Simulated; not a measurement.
# La2Pt4, a composed functional: a self-consistent calculation at fixed positions

Program: an electronic-structure code (development build), plane waves with its own PAW datasets. The cell is a known structure type with other elements put in, at an estimated volume. It was generated, and needn't be a real material.

## Input

Lengths are in Å, energies in eV and positions fractional. Keys for the starting density, mixing and convergence are left out.

```yaml
crystal:
  lattice:
    - [0.0, 3.992824, 3.992824]
    - [3.992824, 0.0, 3.992824]
    - [3.992824, 3.992824, 0.0]
  atoms:
    - { symbol: La, position: [0.0, 0.0, 0.0] }
    - { symbol: La, position: [0.25, 0.25, 0.25] }
    - { symbol: Pt, position: [0.625, 0.625, 0.625] }
    - { symbol: Pt, position: [0.125, 0.625, 0.625] }
    - { symbol: Pt, position: [0.625, 0.625, 0.125] }
    - { symbol: Pt, position: [0.625, 0.125, 0.625] }
kpoints:
  mp_grid: { grid: [4, 4, 4], shift: [0.0, 0.0, 0.0] }
magnetization:
  spin_polarized: false
scf:
  occupations: { method: fermi_dirac, width: 0.0597 }
  lower_state_search: "off"
hamiltonian:
  pseudopotentials: { kind: paw }
  xc: { exchange: b88, correlation: lyp }
basis:
  ecutwfc: 420
```

## Result

- Free energy: -62740.8604 eV per cell, -10456.8101 eV per atom (its zero depends on the PAW datasets)
- Energy extrapolated to zero smearing: -62740.8238 eV per cell
- Valence electrons: 94
- k-points at the start of the run: 8
- Spin: not polarised

Electrons near each atom are the smooth valence density's integral over a sphere (radii in Å: La 1.40, Pt 1.40). The spheres may overlap, only waves up to 11 Å⁻¹ are summed, and the values aren't ionic charges.

| Atom | Electrons |
|---|---|
| La 1 | 8.25 |
| La 2 | 8.25 |
| Pt 3 | 16.98 |
| Pt 4 | 16.98 |
| Pt 5 | 16.98 |
| Pt 6 | 16.98 |

Long-wave Fourier components of the smooth valence density, as its integral over the cell times exp(-iG·r), in electrons:

| h k l | d, Å | Re | Im |
|---|---|---|---|
| 0 0 1 | 4.611 | -13.6 | 13.6 |
| 0 1 0 | 4.611 | -13.6 | 13.6 |
| 1 0 0 | 4.611 | -13.6 | 13.6 |
| 1 1 1 | 4.611 | -13.6 | -13.6 |
| 0 1 -1 | 2.823 | 7.02 | 0.00 |
| 1 0 -1 | 2.823 | 7.02 | 0.00 |
| 1 1 2 | 2.823 | 7.02 | 0.00 |
| 1 2 1 | 2.823 | 7.02 | 0.00 |
| 1 -1 0 | 2.823 | 7.02 | 0.00 |
| 2 1 1 | 2.823 | 7.02 | 0.00 |
| 0 1 2 | 2.408 | 14.6 | 14.6 |
| 0 2 1 | 2.408 | 14.6 | 14.6 |
| 1 0 2 | 2.408 | 14.6 | 14.6 |
| 1 1 -1 | 2.408 | 14.6 | -14.6 |

This state isn't known to be the ground state.
